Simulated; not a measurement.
# Sc3AlSi4, a composed functional: a self-consistent calculation at fixed positions

Program: an electronic-structure code (development build), plane waves with its own PAW datasets. The cell is a known structure type with other elements put in, then strained and with its atoms displaced. It was generated, and needn't be a real material.

## Input

Lengths are in Å, energies in eV and positions fractional. Keys for the starting density, mixing and convergence are left out.

```yaml
crystal:
  lattice:
    - [3.565665, 0.032329, 0.003904]
    - [0.086897, 9.53684, 0.195309]
    - [0.003877, 0.072174, 3.551096]
  atoms:
    - { symbol: Sc, position: [0.025195, 0.309505, 0.994416] }
    - { symbol: Sc, position: [0.011497, 0.678117, 0.946002] }
    - { symbol: Al, position: [0.509152, 0.516489, 0.498496] }
    - { symbol: Si, position: [0.439793, 0.203808, 0.506857] }
    - { symbol: Si, position: [0.49945, 0.781305, 0.514867] }
    - { symbol: Si, position: [0.982026, 0.096281, 0.522589] }
    - { symbol: Si, position: [0.039984, 0.88611, 0.534711] }
    - { symbol: Sc, position: [0.50787, 0.014311, 0.956993] }
kpoints:
  mp_grid: { grid: [4, 1, 4], shift: [0, 0, 0] }
magnetization:
  spin_polarized: false
scf:
  occupations: { method: fermi_dirac }
hamiltonian:
  pseudopotentials: { kind: paw }
  xc:
    exchange: pbe
    correlation: pbe
    exx: { coeff: 0.314, omega: 0.18 }
basis:
  ecutwfc: 420
```

## Result

The hybrid ran on the mesh above. Its free energy and density were then corrected to a 5×2×5 mesh, by adding the change that a PBE run showed between the two meshes.

- Free energy: -9489.8691 eV per cell, -1186.2336 eV per atom (its zero depends on the PAW datasets)
- Valence electrons: 52
- k-points at the start of the run: 10
- Spin: not polarised

Electrons near each atom are the smooth valence density's integral over a sphere (radii in Å: Sc 1.40, Al 1.40, Si 1.40). The spheres may overlap, only waves up to 11 Å⁻¹ are summed, and the values aren't ionic charges.

| Atom | Electrons |
|---|---|
| Sc 1 | 9.73 |
| Sc 2 | 9.88 |
| Al 3 | 2.02 |
| Si 4 | 4.43 |
| Si 5 | 4.36 |
| Si 6 | 4.80 |
| Si 7 | 4.71 |
| Sc 8 | 10.18 |

Long-wave Fourier components of the smooth valence density, as its integral over the cell times exp(-iG·r), in electrons:

| h k l | d, Å | Re | Im |
|---|---|---|---|
| 0 1 0 | 9.530 | 6.77 | -0.59 |
| 0 2 0 | 4.765 | -4.76 | -3.15 |
| 1 0 0 | 3.565 | 6.19 | -2.24 |
| 0 0 1 | 3.549 | 13.5 | 5.55 |
| 0 1 1 | 3.371 | -2.92 | -0.09 |
| 1 1 0 | 3.359 | -10.8 | 0.94 |
| 1 -1 0 | 3.320 | -9.25 | 0.20 |
| 0 1 -1 | 3.282 | 0.97 | -2.58 |
| 0 3 0 | 3.177 | 15.4 | -0.57 |
| 0 2 1 | 2.903 | 0.30 | -1.12 |
| 1 2 0 | 2.880 | -11.9 | 2.39 |
| 1 -2 0 | 2.830 | -12.8 | 0.99 |
| 0 2 -1 | 2.792 | -3.00 | -1.38 |
| 1 0 1 | 2.517 | 5.20 | 0.12 |

This state isn't known to be the ground state.
